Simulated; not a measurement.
# Co3B2Ce, PBE0: a self-consistent calculation at fixed positions

Program: an electronic-structure code (development build), plane waves with its own PAW datasets. The cell is strained, with displaced atoms. It was generated, and needn't be a real material.

## Input

Lengths are in Å, energies in eV and positions fractional. Keys for the starting density, mixing and convergence are left out.

```yaml
crystal:
  lattice:
    - [2.643608, 4.431433, 0.01588]
    - [-2.63262, 4.425089, 0.024414]
    - [-0.005123, 0.013965, 3.103076]
  atoms:
    - { symbol: Co, position: [0.435962, 0.520143, 0.4413] }
    - { symbol: Co, position: [0.502744, 0.946982, 0.478785] }
    - { symbol: Co, position: [0.934502, 0.491415, 0.589887] }
    - { symbol: B, position: [0.273644, 0.403353, 0.11181] }
    - { symbol: B, position: [0.721161, 0.697773, 0.020241] }
    - { symbol: Ce, position: [0.993408, 0.026482, 0.942702] }
kpoints:
  mp_grid: { grid: [2, 2, 4], shift: [0, 0, 0] }
magnetization:
  spin_polarized: false
scf:
  occupations: { method: gaussian, width: 0.0133 }
hamiltonian:
  pseudopotentials: { kind: paw }
  xc: pbe0
basis:
  ecutwfc: 420
```

## Result

The hybrid ran on the mesh above. Its free energy and density were then corrected to a 4×4×6 mesh, by adding the change that a PBE run showed between the two meshes.

- Free energy: -22259.6790 eV per cell, -3709.9465 eV per atom (its zero depends on the PAW datasets)
- Valence electrons: 69
- k-points at the start of the run: 12
- Spin: not polarised

Electrons near each atom are the smooth valence density's integral over a sphere (radii in Å: Co 1.39, B 1.15, Ce 1.40). The spheres may overlap, only waves up to 11 Å⁻¹ are summed, and the values aren't ionic charges.

| Atom | Electrons |
|---|---|
| Co 1 | 17.36 |
| Co 2 | 17.21 |
| Co 3 | 17.68 |
| B 4 | 3.37 |
| B 5 | 3.36 |
| Ce 6 | 9.47 |

Long-wave Fourier components of the smooth valence density, as its integral over the cell times exp(-iG·r), in electrons:

| h k l | d, Å | Re | Im |
|---|---|---|---|
| 1 0 0 | 4.538 | -8.01 | 0.69 |
| 0 1 0 | 4.528 | -10.5 | 5.49 |
| 1 1 0 | 4.428 | -8.38 | -7.24 |
| 0 0 1 | 3.103 | -28.7 | 1.02 |
| 1 -1 0 | 2.638 | -6.88 | 7.22 |
| 2 1 0 | 2.579 | -0.51 | -13.8 |
| 1 2 0 | 2.574 | -6.02 | -5.24 |
| 0 1 1 | 2.568 | 13.0 | -6.38 |
| 1 0 1 | 2.563 | 10.3 | 12.9 |
| 1 0 -1 | 2.559 | 19.8 | -11.9 |
| 1 1 1 | 2.552 | 15.1 | -1.85 |
| 0 1 -1 | 2.551 | 10.3 | -2.73 |
| 1 1 -1 | 2.530 | 6.70 | 11.4 |
| 2 0 0 | 2.269 | 25.9 | 15.2 |

This state isn't known to be the ground state.
